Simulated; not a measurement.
# Si2Cu2Lu2, PBE: a self-consistent calculation at fixed positions

Program: an electronic-structure code (development build), plane waves with its own PAW datasets. The cell is strained, with displaced atoms. It was generated, and needn't be a real material.

## Input

Lengths are in Å, energies in eV and positions fractional. Keys for the starting density, mixing and convergence are left out.

```yaml
crystal:
  lattice:
    - [2.085894, 3.522951, 0.005517]
    - [-2.10581, 3.53445, -0.005359]
    - [0.018539, 0.000156, 6.98804]
  atoms:
    - { symbol: Si, position: [0.263498, 0.354549, 0.742506] }
    - { symbol: Si, position: [0.704387, 0.65464, 0.227772] }
    - { symbol: Cu, position: [0.369714, 0.266325, 0.272732] }
    - { symbol: Cu, position: [0.632148, 0.704188, 0.734104] }
    - { symbol: Lu, position: [0.02768, 0.986553, 0.998821] }
    - { symbol: Lu, position: [0.032823, 0.967626, 0.532325] }
kpoints:
  mp_grid: { grid: [5, 5, 3], shift: [0.0, 0.0, 0.5] }
magnetization:
  spin_polarized: false
scf:
  occupations: { method: fermi_dirac }
  lower_state_search: "off"
hamiltonian:
  pseudopotentials: { kind: paw }
  xc: pbe
basis:
  ecutwfc: 420
```

## Result

- Free energy: -43989.5389 eV per cell, -7331.5898 eV per atom (its zero depends on the PAW datasets)
- Energy extrapolated to zero smearing: -43989.5053 eV per cell
- Valence electrons: 96
- k-points at the start of the run: 38
- Spin: not polarised

Electrons near each atom are the smooth valence density's integral over a sphere (radii in Å: Si 1.40, Cu 1.40, Lu 1.40). The spheres may overlap, only waves up to 11 Å⁻¹ are summed, and the values aren't ionic charges.

| Atom | Electrons |
|---|---|
| Si 1 | 3.70 |
| Si 2 | 3.51 |
| Cu 3 | 18.78 |
| Cu 4 | 18.96 |
| Lu 5 | 22.94 |
| Lu 6 | 23.05 |

Long-wave Fourier components of the smooth valence density, as the integral over the cell of the density times exp(-iG·r), in electrons:

| h k l | d, Å | Re | Im |
|---|---|---|---|
| 0 0 1 | 6.988 | -3.59 | 4.91 |
| 0 1 0 | 3.613 | 29.3 | 4.93 |
| 1 0 0 | 3.595 | 15.2 | -7.14 |
| 1 1 0 | 3.529 | 16.8 | -3.49 |
| 0 0 2 | 3.494 | 2.55 | -6.48 |
| 0 1 -1 | 3.215 | 28.9 | -1.97 |
| 0 1 1 | 3.203 | -26.5 | -0.26 |
| 1 0 1 | 3.203 | -15.6 | 5.23 |
| 1 0 -1 | 3.191 | 21.3 | -2.79 |
| 1 1 1 | 3.150 | 24.4 | 3.52 |
| 1 1 -1 | 3.150 | -19.6 | -7.63 |
| 0 1 -2 | 2.517 | 27.0 | 9.49 |
| 1 0 2 | 2.511 | 49.9 | -12.1 |
| 0 1 2 | 2.506 | 41.9 | -0.86 |

This state isn't known to be the ground state.
